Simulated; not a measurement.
# O2Sm2S, r2SCAN with spin-orbit coupling: a self-consistent calculation at fixed positions

Program: an electronic-structure code (development build), plane waves with its own PAW datasets. The cell is strained, with displaced atoms. It was generated, and needn't be a real material.

## Input

Lengths are in Å, energies in eV and positions fractional. Keys for the starting density, mixing and convergence are left out.

```yaml
crystal:
  lattice:
    - [1.904867, 3.319813, 0.000334]
    - [-1.921404, 3.32936, -0.004217]
    - [0.007855, -0.00387, 6.588418]
  atoms:
    - { symbol: O, position: [0.634405, 0.672911, 0.6428] }
    - { symbol: O, position: [0.345339, 0.271162, 0.396832] }
    - { symbol: Sm, position: [0.66642, 0.70234, 0.283738], spin: 5, spin_axis: [0.0478, -0.44326, -0.89512] }
    - { symbol: Sm, position: [0.349178, 0.316822, 0.717243], spin: 5, spin_axis: [0.0478, -0.44326, -0.89512] }
    - { symbol: S, position: [0.996694, 0.003464, 0.982369] }
kpoints:
  mp_grid: { grid: [5, 5, 3], shift: [0.0, 0.0, 0.5] }
magnetization:
  noncollinear: true
  spin_orbit: true
scf:
  occupations: { method: gaussian, width: 0.0804 }
hamiltonian:
  pseudopotentials: { kind: paw_fr }
  xc: r2scan
basis:
  ecutwfc: 500
```

## Result

- Free energy: -18533.9081 eV per cell, -3706.7816 eV per atom (its zero depends on the PAW datasets)
- Energy extrapolated to zero smearing: -18533.9076 eV per cell
- Valence electrons: 50
- k-points at the start of the run: 75
- Spin: spinor wavefunctions
- Total spin moment of the cell: about (0.5, -4.4, -8.9) μB

Electrons near each atom are the smooth valence density's integral over a sphere (radii in Å: O 0.95, Sm 1.40, S 1.32). The spheres may overlap, only waves up to 11 Å⁻¹ are summed, and the values aren't ionic charges. The spin moments are the program's own, under a smooth weight round each atom that overlaps its neighbours', so an atom can show some of a neighbour's spin and they needn't add up to the total.

| Atom | Electrons | Spin moment (x, y, z), μB |
|---|---|---|
| O 1 | 5.78 | 0.01, -0.05, -0.11 |
| O 2 | 5.83 | 0.01, -0.10, -0.19 |
| Sm 3 | 13.81 | 0.23, -2.15, -4.33 |
| Sm 4 | 13.93 | 0.23, -2.10, -4.25 |
| S 5 | 5.49 | 0.00, 0.03, 0.05 |

Long-wave Fourier components of the smooth valence density, as its integral over the cell times exp(-iG·r), in electrons:

| h k l | d, Å | Re | Im |
|---|---|---|---|
| 0 0 1 | 6.588 | -8.62 | 1.67 |
| 1 1 0 | 3.325 | -13.4 | -0.11 |
| 0 1 0 | 3.324 | -6.48 | -0.22 |
| 1 0 0 | 3.309 | -13.1 | 0.20 |
| 0 0 2 | 3.294 | -13.9 | 0.70 |
| 0 1 -1 | 2.970 | -4.03 | 2.86 |
| 1 1 -1 | 2.970 | 16.8 | -2.47 |
| 1 1 1 | 2.967 | 0.27 | 2.62 |
| 0 1 1 | 2.964 | 15.5 | -1.04 |
| 1 0 1 | 2.959 | 17.7 | -0.42 |
| 1 0 -1 | 2.955 | -0.57 | 2.00 |
| 0 1 -2 | 2.343 | 4.05 | -3.80 |
| 1 1 -2 | 2.341 | 9.59 | 2.27 |
| 1 1 2 | 2.339 | 6.44 | -0.93 |

This state isn't known to be the ground state. An open f shell has many self-consistent states, and a run often ends in a higher one.
